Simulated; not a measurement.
# Bi2Br2S2, r2SCAN: a self-consistent calculation at fixed positions

Program: an electronic-structure code (development build), plane waves with its own PAW datasets. The cell is a known structure type with other elements put in, then strained and with its atoms displaced. It was generated, and needn't be a real material.

## Input

Lengths are in Å, energies in eV and positions fractional. Keys for the starting density, mixing and convergence are left out.

```yaml
crystal:
  lattice:
    - [6.39681, 0.057492, -0.045482]
    - [0.039405, 4.31812, 0.047258]
    - [-0.271462, 0.094614, 8.874684]
  atoms:
    - { symbol: Bi, position: [0.054096, 0.23503, 0.207741] }
    - { symbol: Bi, position: [0.951471, 0.766671, 0.780713] }
    - { symbol: Br, position: [0.740706, 0.21924, 0.017942] }
    - { symbol: Br, position: [0.270475, 0.794442, 0.985819] }
    - { symbol: S, position: [0.353135, 0.213182, 0.353043] }
    - { symbol: S, position: [0.670425, 0.754593, 0.633597] }
kpoints:
  mp_grid: { grid: [3, 4, 2], shift: [0.0, 0.5, 0.5] }
magnetization:
  spin_polarized: false
scf:
  occupations: { method: fermi_dirac }
  lower_state_search: "off"
hamiltonian:
  pseudopotentials: { kind: paw }
  xc: r2scan
basis:
  ecutwfc: 500
```

## Result

- Free energy: -32217.0132 eV per cell, -5369.5022 eV per atom (its zero depends on the PAW datasets)
- Energy extrapolated to zero smearing: -32217.0017 eV per cell
- Valence electrons: 56
- k-points at the start of the run: 12
- Spin: not polarised

Electrons near each atom are the smooth valence density's integral over a sphere (radii in Å: Bi 1.40, Br 1.40, S 1.32). The spheres may overlap, only waves up to 11 Å⁻¹ are summed, and the values aren't ionic charges.

| Atom | Electrons |
|---|---|
| Bi 1 | 12.83 |
| Bi 2 | 12.88 |
| Br 3 | 6.14 |
| Br 4 | 6.11 |
| S 5 | 5.25 |
| S 6 | 5.33 |

Long-wave Fourier components of the smooth valence density, as its integral over the cell times exp(-iG·r), in electrons:

| h k l | d, Å | Re | Im |
|---|---|---|---|
| 0 0 1 | 8.871 | 11.8 | -0.25 |
| 1 0 0 | 6.392 | 17.0 | -0.02 |
| 1 0 -1 | 5.282 | 19.4 | -1.70 |
| 1 0 1 | 5.095 | -4.95 | 0.06 |
| 0 0 2 | 4.436 | -11.4 | -1.69 |
| 0 1 0 | 4.317 | 5.29 | 0.01 |
| 0 1 1 | 3.916 | -23.8 | -1.50 |
| 0 1 -1 | 3.848 | 27.1 | -0.58 |
| 1 0 -2 | 3.711 | -20.7 | 2.01 |
| 1 1 0 | 3.609 | -3.01 | -0.64 |
| 1 0 2 | 3.581 | -10.7 | -0.99 |
| 1 -1 0 | 3.546 | 5.08 | -1.04 |
| 1 1 -1 | 3.346 | 23.6 | -1.40 |
| 1 1 1 | 3.339 | -5.21 | -0.45 |

This state isn't known to be the ground state.
